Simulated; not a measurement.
# Ge6S8, a composed functional: a self-consistent calculation at fixed positions

Program: an electronic-structure code (development build), plane waves with its own PAW datasets. The cell is a known structure type with other elements put in, at an estimated volume. It was generated, and needn't be a real material.

## Input

Lengths are in Å, energies in eV and positions fractional. Keys for the starting density, mixing and convergence are left out.

```yaml
crystal:
  lattice:
    - [0.0, 5.122884, 5.122884]
    - [5.122884, 0.0, 5.122884]
    - [5.122884, 5.122884, 0.0]
  atoms:
    - { symbol: Ge, position: [0.0, 0.0, 0.0] }
    - { symbol: Ge, position: [0.25, 0.25, 0.25] }
    - { symbol: Ge, position: [0.625, 0.625, 0.625] }
    - { symbol: Ge, position: [0.125, 0.625, 0.625] }
    - { symbol: Ge, position: [0.625, 0.625, 0.125] }
    - { symbol: Ge, position: [0.625, 0.125, 0.625] }
    - { symbol: S, position: [0.386, 0.386, 0.386] }
    - { symbol: S, position: [0.408, 0.864, 0.864] }
    - { symbol: S, position: [0.386, 0.386, 0.842] }
    - { symbol: S, position: [0.864, 0.408, 0.864] }
    - { symbol: S, position: [0.842, 0.386, 0.386] }
    - { symbol: S, position: [0.864, 0.864, 0.864] }
    - { symbol: S, position: [0.386, 0.842, 0.386] }
    - { symbol: S, position: [0.864, 0.864, 0.408] }
kpoints:
  mp_grid: { grid: [3, 3, 3], shift: [0.0, 0.0, 0.0] }
magnetization:
  spin_polarized: false
scf:
  occupations: { method: gaussian, width: 0.0844 }
  lower_state_search: "off"
hamiltonian:
  pseudopotentials: { kind: paw }
  xc:
    exchange: { pbe: { weight: 1.0, kappa: 1.092, mu: 0.1011 } }
    correlation: pbesol
basis:
  ecutwfc: 420
```

## Result

- Free energy: -32500.0566 eV per cell, -2321.4326 eV per atom (its zero depends on the PAW datasets)
- Energy extrapolated to zero smearing: -32500.0453 eV per cell
- Valence electrons: 132
- k-points at the start of the run: 4
- Spin: not polarised

Electrons near each atom are the smooth valence density's integral over a sphere (radii in Å: Ge 1.40, S 1.32). The spheres may overlap, only waves up to 11 Å⁻¹ are summed, and the values aren't ionic charges.

| Atom | Electrons |
|---|---|
| Ge 1 | 12.94 |
| Ge 2 | 12.94 |
| Ge 3 | 13.08 |
| Ge 4 | 13.08 |
| Ge 5 | 13.08 |
| Ge 6 | 13.08 |
| S 7 | 5.41 |
| S 8 | 5.41 |
| S 9 | 5.41 |
| S 10 | 5.41 |
| S 11 | 5.41 |
| S 12 | 5.41 |
| S 13 | 5.41 |
| S 14 | 5.41 |

Long-wave Fourier components of the smooth valence density, as its integral over the cell times exp(-iG·r), in electrons:

| h k l | d, Å | Re | Im |
|---|---|---|---|
| 1 1 1 | 5.915 | -7.95 | -7.95 |
| 0 0 1 | 5.915 | -7.95 | 7.95 |
| 0 1 0 | 5.915 | -7.95 | 7.95 |
| 1 0 0 | 5.915 | -7.95 | 7.95 |
| 1 1 2 | 3.622 | 21.5 | 0.00 |
| 1 2 1 | 3.622 | 21.5 | 0.00 |
| 1 -1 0 | 3.622 | 21.5 | 0.00 |
| 2 1 1 | 3.622 | 21.5 | 0.00 |
| 0 1 -1 | 3.622 | 21.5 | 0.00 |
| 1 0 -1 | 3.622 | 21.5 | 0.00 |
| 0 1 2 | 3.089 | 23.0 | 23.0 |
| 0 2 1 | 3.089 | 23.0 | 23.0 |
| 1 0 2 | 3.089 | 23.0 | 23.0 |
| 1 2 0 | 3.089 | 23.0 | 23.0 |

This state isn't known to be the ground state.
